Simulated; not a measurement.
# Se2GdNa, PBEsol with spin-orbit coupling: a self-consistent calculation at fixed positions

Program: an electronic-structure code (development build), plane waves with its own PAW datasets. The cell is a known structure type with other elements put in, at an estimated volume. It was generated, and needn't be a real material.

## Input

Lengths are in Å, energies in eV and positions fractional. Keys for the starting density, mixing and convergence are left out.

```yaml
crystal:
  lattice:
    - [4.12835325, 0.0, 0.0]
    - [-2.06417663, 3.57526006, 0.0]
    - [-2.06417663, 1.19175302, 7.03896939]
  atoms:
    - { symbol: Se, position: [0.26, 0.74, 0.78] }
    - { symbol: Se, position: [0.74, 0.26, 0.22] }
    - { symbol: Gd, position: [0.0, 0.0, 0.0], spin: 7, spin_axis: [-0.27776, 0.16036, 0.94717] }
    - { symbol: Na, position: [0.5, 0.5, 0.5] }
kpoints:
  mp_grid: { grid: [5, 5, 3], shift: [0.5, 0.5, 0.0] }
magnetization:
  noncollinear: true
  spin_orbit: true
scf:
  occupations: { method: fermi_dirac }
hamiltonian:
  pseudopotentials: { kind: paw_fr }
  xc: pbesol
basis:
  ecutwfc: 420
```

## Result

- Free energy: -21569.3022 eV per cell, -5392.3255 eV per atom (its zero depends on the PAW datasets)
- Energy extrapolated to zero smearing: -21569.3018 eV per cell
- Valence electrons: 59
- k-points at the start of the run: 38
- Spin: spinor wavefunctions
- Total spin moment of the cell: about (-0.2, 0.1, 6.9) μB

Electrons near each atom are the smooth valence density's integral over a sphere (radii in Å: Se 1.40, Gd 1.40, Na 1.40). The spheres may overlap, only waves up to 11 Å⁻¹ are summed, and the values aren't ionic charges. The spin moments are the program's own, under a smooth weight round each atom that overlaps its neighbours', so an atom can show some of a neighbour's spin and they needn't add up to the total.

| Atom | Electrons | Spin moment (x, y, z), μB |
|---|---|---|
| Se 1 | 15.11 | 0.00, 0.00, 0.00 |
| Se 2 | 15.11 | 0.00, 0.00, 0.00 |
| Gd 3 | 15.72 | -0.23, 0.13, 6.58 |
| Na 4 | 8.23 | 0.00, 0.00, 0.00 |

Long-wave Fourier components of the smooth valence density, as its integral over the cell times exp(-iG·r), in electrons:

| h k l | d, Å | Re | Im |
|---|---|---|---|
| 0 0 1 | 7.039 | 13.1 | 0.00 |
| 0 1 0 | 3.525 | 3.17 | 0.00 |
| 1 -1 -1 | 3.525 | 3.17 | 0.00 |
| 1 0 0 | 3.525 | 3.17 | 0.00 |
| 0 0 2 | 3.519 | -3.57 | 0.00 |
| 0 1 1 | 3.386 | -5.01 | 0.00 |
| 1 -1 0 | 3.386 | -5.00 | 0.00 |
| 1 0 -1 | 3.386 | -5.01 | 0.00 |
| 0 1 -1 | 2.960 | 37.9 | 0.00 |
| 1 -1 -2 | 2.960 | 37.9 | 0.00 |
| 1 0 1 | 2.960 | 37.9 | 0.00 |
| 0 1 2 | 2.729 | -3.18 | 0.00 |
| 1 -1 1 | 2.729 | -3.18 | 0.00 |
| 1 0 -2 | 2.729 | -3.18 | 0.00 |

This state isn't known to be the ground state.
